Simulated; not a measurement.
# Ir2Al2Sr3, PBE with spin-orbit coupling: a self-consistent calculation at fixed positions

Program: an electronic-structure code (development build), plane waves with its own PAW datasets. The cell is a known structure type with other elements put in, then strained and with its atoms displaced. It was generated, and needn't be a real material.

## Input

Lengths are in Å, energies in eV and positions fractional. Keys for the starting density, mixing and convergence are left out.

```yaml
crystal:
  lattice:
    - [-0.082971, 0.262267, 4.919845]
    - [4.146621, -0.017374, -0.069988]
    - [2.074261, 9.965771, -1.978781]
  atoms:
    - { symbol: Ir, position: [0.35333, 0.657649, 0.729593], spin: 1, spin_axis: [0.20003, 0.96103, -0.19082] }
    - { symbol: Ir, position: [0.597933, 0.288761, 0.256935], spin: 1, spin_axis: [0.20003, 0.96103, -0.19082] }
    - { symbol: Al, position: [0.448336, 0.079274, 0.881953] }
    - { symbol: Al, position: [0.558047, 0.895642, 0.100343] }
    - { symbol: Sr, position: [0.027416, 0.534891, 0.973888] }
    - { symbol: Sr, position: [0.206222, 0.816819, 0.376824] }
    - { symbol: Sr, position: [0.762482, 0.192549, 0.611956] }
kpoints:
  mp_grid: { grid: [4, 5, 2], shift: [0.5, 0.0, 0.0] }
magnetization:
  noncollinear: true
  spin_orbit: true
scf:
  occupations: { method: fermi_dirac }
hamiltonian:
  pseudopotentials: { kind: paw_fr }
  xc: pbe
basis:
  ecutwfc: 420
```

## Result

- Free energy: -35643.9853 eV per cell, -5091.9979 eV per atom (its zero depends on the PAW datasets)
- Energy extrapolated to zero smearing: -35643.8859 eV per cell
- Valence electrons: 70
- k-points at the start of the run: 40
- Spin: spinor wavefunctions, with every site's spin moment under 0.01 μB

Electrons near each atom are the smooth valence density's integral over a sphere (radii in Å: Ir 1.40, Al 1.40, Sr 1.40). The spheres may overlap, only waves up to 11 Å⁻¹ are summed, and the values aren't ionic charges.

| Atom | Electrons |
|---|---|
| Ir 1 | 15.79 |
| Ir 2 | 15.77 |
| Al 3 | 2.30 |
| Al 4 | 2.25 |
| Sr 5 | 8.05 |
| Sr 6 | 8.03 |
| Sr 7 | 8.01 |

Long-wave Fourier components of the smooth valence density, as its integral over the cell times exp(-iG·r), in electrons:

| h k l | d, Å | Re | Im |
|---|---|---|---|
| 0 0 1 | 10.064 | -3.18 | 1.13 |
| 0 0 2 | 5.032 | -18.9 | 0.17 |
| 1 0 0 | 4.877 | -13.5 | -3.99 |
| 1 0 -1 | 4.649 | -6.24 | -3.49 |
| 1 0 1 | 4.168 | 14.0 | 2.31 |
| 0 1 0 | 4.064 | -9.21 | -0.34 |
| 0 1 1 | 4.055 | -21.3 | -3.99 |
| 1 0 -2 | 3.774 | 12.7 | -1.58 |
| 0 1 -1 | 3.535 | 7.24 | 5.49 |
| 0 1 2 | 3.517 | -1.71 | 2.42 |
| 0 0 3 | 3.355 | 15.8 | 3.76 |
| 1 0 2 | 3.282 | 27.7 | 5.51 |
| 1 -1 -1 | 3.217 | 24.0 | 0.51 |
| 1 -1 0 | 3.131 | -20.9 | -1.10 |

This state isn't known to be the ground state.
